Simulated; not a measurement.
# Ge2ZrNi2, PBE with spin-orbit coupling: a self-consistent calculation at fixed positions

Program: an electronic-structure code (development build), plane waves with its own PAW datasets. The cell is a known structure type with other elements put in, then strained and with its atoms displaced. It was generated, and needn't be a real material.

## Input

Lengths are in Å, energies in eV and positions fractional. Keys for the starting density, mixing and convergence are left out.

```yaml
crystal:
  lattice:
    - [3.0e-06, 3.84838, -0.000181]
    - [3.84936, 3.0e-06, 0.000748]
    - [1.923755, 1.924416, -4.771895]
  atoms:
    - { symbol: Ge, position: [0.387809, 0.348702, 0.265204] }
    - { symbol: Ge, position: [0.635073, 0.659644, 0.722616] }
    - { symbol: Zr, position: [0.965753, 0.01493, 0.025654] }
    - { symbol: Ni, position: [0.716467, 0.252431, 0.512149] }
    - { symbol: Ni, position: [0.237599, 0.752874, 0.517271] }
kpoints:
  mp_grid: { grid: [5, 5, 4], shift: [0.5, 0.5, 0.0] }
magnetization:
  noncollinear: true
  spin_orbit: true
scf:
  occupations: { method: fermi_dirac }
hamiltonian:
  pseudopotentials: { kind: paw_fr }
  xc: pbe
basis:
  ecutwfc: 420
```

## Result

- Free energy: -24456.7279 eV per cell, -4891.3456 eV per atom (its zero depends on the PAW datasets)
- Energy extrapolated to zero smearing: -24456.6904 eV per cell
- Valence electrons: 76
- k-points at the start of the run: 51
- Spin: spinor wavefunctions, with every site's spin moment under 0.01 μB

Electrons near each atom are the smooth valence density's integral over a sphere (radii in Å: Ge 1.40, Zr 1.40, Ni 1.38). The spheres may overlap, only waves up to 11 Å⁻¹ are summed, and the values aren't ionic charges.

| Atom | Electrons |
|---|---|
| Ge 1 | 13.73 |
| Ge 2 | 13.92 |
| Zr 3 | 9.94 |
| Ni 4 | 18.47 |
| Ni 5 | 18.43 |

Long-wave Fourier components of the smooth valence density, as its integral over the cell times exp(-iG·r), in electrons:

| h k l | d, Å | Re | Im |
|---|---|---|---|
| 0 0 1 | 4.772 | -26.4 | 1.42 |
| 0 1 0 | 3.570 | -4.79 | -0.37 |
| 0 1 1 | 3.570 | -9.54 | -1.93 |
| 1 0 1 | 3.569 | -3.22 | 0.95 |
| 1 0 0 | 3.569 | -10.1 | 2.32 |
| 1 1 1 | 2.722 | -2.52 | -2.23 |
| 1 -1 0 | 2.722 | -2.82 | -3.42 |
| 0 1 -1 | 2.453 | 20.1 | -0.66 |
| 1 0 2 | 2.452 | 16.9 | -0.32 |
| 1 0 -1 | 2.452 | 18.7 | 0.45 |
| 0 1 2 | 2.452 | 17.8 | -1.33 |
| 0 0 2 | 2.386 | 11.4 | -7.03 |
| 1 -1 1 | 2.365 | 22.3 | 2.30 |
| 1 1 0 | 2.364 | 24.7 | 3.84 |

This state isn't known to be the ground state.
